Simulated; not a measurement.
# Ho8In6, BLYP: a self-consistent calculation at fixed positions

Program: an electronic-structure code (development build), plane waves with its own PAW datasets. The cell is a known structure type with other elements put in, at an estimated volume. It was generated, and needn't be a real material.

## Input

Lengths are in Å, energies in eV and positions fractional. Keys for the starting density, mixing and convergence are left out.

```yaml
crystal:
  lattice:
    - [-4.437779, 4.437779, 4.437779]
    - [4.437779, -4.437779, 4.437779]
    - [4.437779, 4.437779, -4.437779]
  atoms:
    - { symbol: Ho, position: [0.148, 0.148, 0.148] }
    - { symbol: Ho, position: [0.852, 0.5, 0.0] }
    - { symbol: Ho, position: [0.5, 0.0, 0.352] }
    - { symbol: Ho, position: [0.0, 0.852, 0.5] }
    - { symbol: Ho, position: [0.352, 0.5, 0.0] }
    - { symbol: Ho, position: [0.648, 0.648, 0.648] }
    - { symbol: Ho, position: [0.0, 0.352, 0.5] }
    - { symbol: Ho, position: [0.5, 0.0, 0.852] }
    - { symbol: In, position: [0.25, 0.625, 0.375] }
    - { symbol: In, position: [0.375, 0.25, 0.625] }
    - { symbol: In, position: [0.75, 0.875, 0.125] }
    - { symbol: In, position: [0.125, 0.75, 0.875] }
    - { symbol: In, position: [0.625, 0.375, 0.25] }
    - { symbol: In, position: [0.875, 0.125, 0.75] }
kpoints:
  mp_grid: { grid: [3, 3, 3], shift: [0.0, 0.0, 0.0] }
magnetization:
  spin_polarized: false
scf:
  occupations: { method: fermi_dirac }
  lower_state_search: "off"
hamiltonian:
  pseudopotentials: { kind: paw }
  xc: blyp
basis:
  ecutwfc: 420
```

## Result

- Free energy: -124399.8131 eV per cell, -8885.7009 eV per atom (its zero depends on the PAW datasets)
- Energy extrapolated to zero smearing: -124397.3765 eV per cell
- Valence electrons: 246
- k-points at the start of the run: 4
- Spin: not polarised

Electrons near each atom are the smooth valence density's integral over a sphere (radii in Å: Ho 1.40, In 1.40). The spheres may overlap, only waves up to 11 Å⁻¹ are summed, and the values aren't ionic charges.

| Atom | Electrons |
|---|---|
| Ho 1 | 19.07 |
| Ho 2 | 19.07 |
| Ho 3 | 19.07 |
| Ho 4 | 19.07 |
| Ho 5 | 19.07 |
| Ho 6 | 19.07 |
| Ho 7 | 19.07 |
| Ho 8 | 19.07 |
| In 9 | 11.77 |
| In 10 | 11.77 |
| In 11 | 11.77 |
| In 12 | 11.77 |
| In 13 | 11.77 |
| In 14 | 11.77 |

Long-wave Fourier components of the smooth valence density, as its integral over the cell times exp(-iG·r), in electrons:

| h k l | d, Å | Re | Im |
|---|---|---|---|
| 2 -1 -1 | 3.623 | 21.4 | -4.20 |
| 0 1 1 | 3.623 | -21.4 | -4.20 |
| 0 1 -2 | 3.623 | -21.4 | -4.20 |
| 0 2 -1 | 3.623 | 21.4 | -4.20 |
| 1 0 1 | 3.623 | -21.4 | -4.20 |
| 1 0 -2 | 3.623 | 21.4 | 4.20 |
| 1 1 0 | 3.623 | -21.4 | -4.20 |
| 1 1 -2 | 3.623 | 21.4 | 4.20 |
| 1 -2 0 | 3.623 | -21.4 | -4.20 |
| 1 -2 1 | 3.623 | 21.4 | 4.20 |
| 2 0 -1 | 3.623 | -21.4 | 4.20 |
| 2 -1 0 | 3.623 | 21.4 | -4.20 |
| 0 0 2 | 3.138 | 24.3 | 0.00 |
| 0 2 0 | 3.138 | 24.3 | 0.00 |

This state isn't known to be the ground state.
